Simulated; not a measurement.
# BiHgBr3, PBE: a self-consistent calculation at fixed positions

Program: an electronic-structure code (development build), plane waves with its own PAW datasets. The cell is a known structure type with other elements put in, then strained and with its atoms displaced. It was generated, and needn't be a real material.

## Input

Lengths are in Å, energies in eV and positions fractional. Keys for the starting density, mixing and convergence are left out.

```yaml
crystal:
  lattice:
    - [5.430941, 0.037046, 0.134027]
    - [0.037046, 5.353633, 0.002762]
    - [0.134027, 0.002762, 5.443286]
  atoms:
    - { symbol: Bi, position: [0.992071, 0.996349, 0.028378] }
    - { symbol: Hg, position: [0.509063, 0.502806, 0.503262] }
    - { symbol: Br, position: [0.990377, 0.505593, 0.491134] }
    - { symbol: Br, position: [0.49264, 0.010641, 0.517396] }
    - { symbol: Br, position: [0.503558, 0.48967, 0.005997] }
kpoints:
  mp_grid: { grid: [4, 4, 4], shift: [0.0, 0.0, 0.5] }
magnetization:
  spin_polarized: false
scf:
  occupations: { method: fermi_dirac }
  lower_state_search: "off"
hamiltonian:
  pseudopotentials: { kind: paw }
  xc: pbe
basis:
  ecutwfc: 420
```

## Result

- Free energy: -34559.2045 eV per cell, -6911.8409 eV per atom (its zero depends on the PAW datasets)
- Energy extrapolated to zero smearing: -34559.1321 eV per cell
- Valence electrons: 56
- k-points at the start of the run: 32
- Spin: not polarised

Electrons near each atom are the smooth valence density's integral over a sphere (radii in Å: Bi 1.40, Hg 1.40, Br 1.40). The spheres may overlap, only waves up to 11 Å⁻¹ are summed, and the values aren't ionic charges.

| Atom | Electrons |
|---|---|
| Bi 1 | 12.49 |
| Hg 2 | 18.59 |
| Br 3 | 6.04 |
| Br 4 | 6.05 |
| Br 5 | 6.03 |

Long-wave Fourier components of the smooth valence density, as its integral over the cell times exp(-iG·r), in electrons:

| h k l | d, Å | Re | Im |
|---|---|---|---|
| 0 0 1 | 5.438 | -10.7 | -1.66 |
| 1 0 0 | 5.426 | -10.5 | 1.75 |
| 0 1 0 | 5.353 | -10.5 | 0.06 |
| 1 0 1 | 3.939 | 20.4 | -2.91 |
| 1 1 0 | 3.837 | 20.2 | -0.24 |
| 0 1 1 | 3.816 | 20.1 | -1.37 |
| 0 1 -1 | 3.814 | 20.0 | 1.01 |
| 1 -1 0 | 3.785 | 20.2 | -1.50 |
| 1 0 -1 | 3.750 | 19.7 | 2.15 |
| 1 1 1 | 3.188 | 4.64 | 0.23 |
| 1 -1 1 | 3.157 | 4.41 | -0.37 |
| 1 1 -1 | 3.084 | 3.95 | 3.10 |
| 1 -1 -1 | 3.058 | 3.84 | 2.48 |
| 0 0 2 | 2.719 | 24.8 | -3.33 |

This state isn't known to be the ground state.
